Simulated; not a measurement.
# Zr2Br2, r2SCAN: a self-consistent calculation at fixed positions

Program: an electronic-structure code (development build), plane waves with its own PAW datasets. The cell is strained, with displaced atoms. It was generated, and needn't be a real material.

## Input

Lengths are in Å, energies in eV and positions fractional. Keys for the starting density, mixing and convergence are left out.

```yaml
crystal:
  lattice:
    - [3.464828, -0.003299, -0.043353]
    - [-1.735271, 3.034049, 0.04723]
    - [-1.849166, 1.091264, 9.545769]
  atoms:
    - { symbol: Zr, position: [0.210781, 0.821038, 0.611944] }
    - { symbol: Zr, position: [0.820308, 0.1963, 0.352101] }
    - { symbol: Br, position: [0.346109, 0.55147, 0.169738] }
    - { symbol: Br, position: [0.576999, 0.393715, 0.819141] }
kpoints:
  mp_grid: { grid: [6, 6, 2], shift: [0.5, 0.0, 0.5] }
magnetization:
  spin_polarized: false
scf:
  occupations: { method: gaussian, width: 0.1823 }
  lower_state_search: "off"
hamiltonian:
  pseudopotentials: { kind: paw }
  xc: r2scan
basis:
  ecutwfc: 500
```

## Result

- Free energy: -13980.0317 eV per cell, -3495.0079 eV per atom (its zero depends on the PAW datasets)
- Energy extrapolated to zero smearing: -13980.0192 eV per cell
- Valence electrons: 38
- k-points at the start of the run: 36
- Spin: not polarised

Electrons near each atom are the smooth valence density's integral over a sphere (radii in Å: Zr 1.40, Br 1.40). The spheres may overlap, only waves up to 11 Å⁻¹ are summed, and the values aren't ionic charges.

| Atom | Electrons |
|---|---|
| Zr 1 | 9.88 |
| Zr 2 | 10.03 |
| Br 3 | 6.31 |
| Br 4 | 6.19 |

Long-wave Fourier components of the smooth valence density, as its integral over the cell times exp(-iG·r), in electrons:

| h k l | d, Å | Re | Im |
|---|---|---|---|
| 0 0 1 | 9.512 | -9.27 | -1.50 |
| 0 0 2 | 4.756 | -6.58 | -0.52 |
| 0 0 3 | 3.171 | 2.75 | 2.51 |
| 0 1 0 | 3.010 | -0.47 | -1.15 |
| 1 -1 -1 | 3.003 | -3.61 | -0.22 |
| 1 0 0 | 2.985 | -0.15 | -1.41 |
| 0 1 1 | 2.976 | -10.7 | -0.57 |
| 1 0 -1 | 2.949 | -8.88 | 2.49 |
| 1 -1 0 | 2.928 | -6.55 | 0.53 |
| 1 -1 -2 | 2.803 | 2.50 | -2.01 |
| 0 1 -1 | 2.774 | 0.29 | -1.26 |
| 1 0 1 | 2.757 | 0.40 | -1.18 |
| 0 1 2 | 2.696 | 13.0 | 2.59 |
| 1 0 -2 | 2.674 | 13.0 | -2.17 |

This state isn't known to be the ground state.
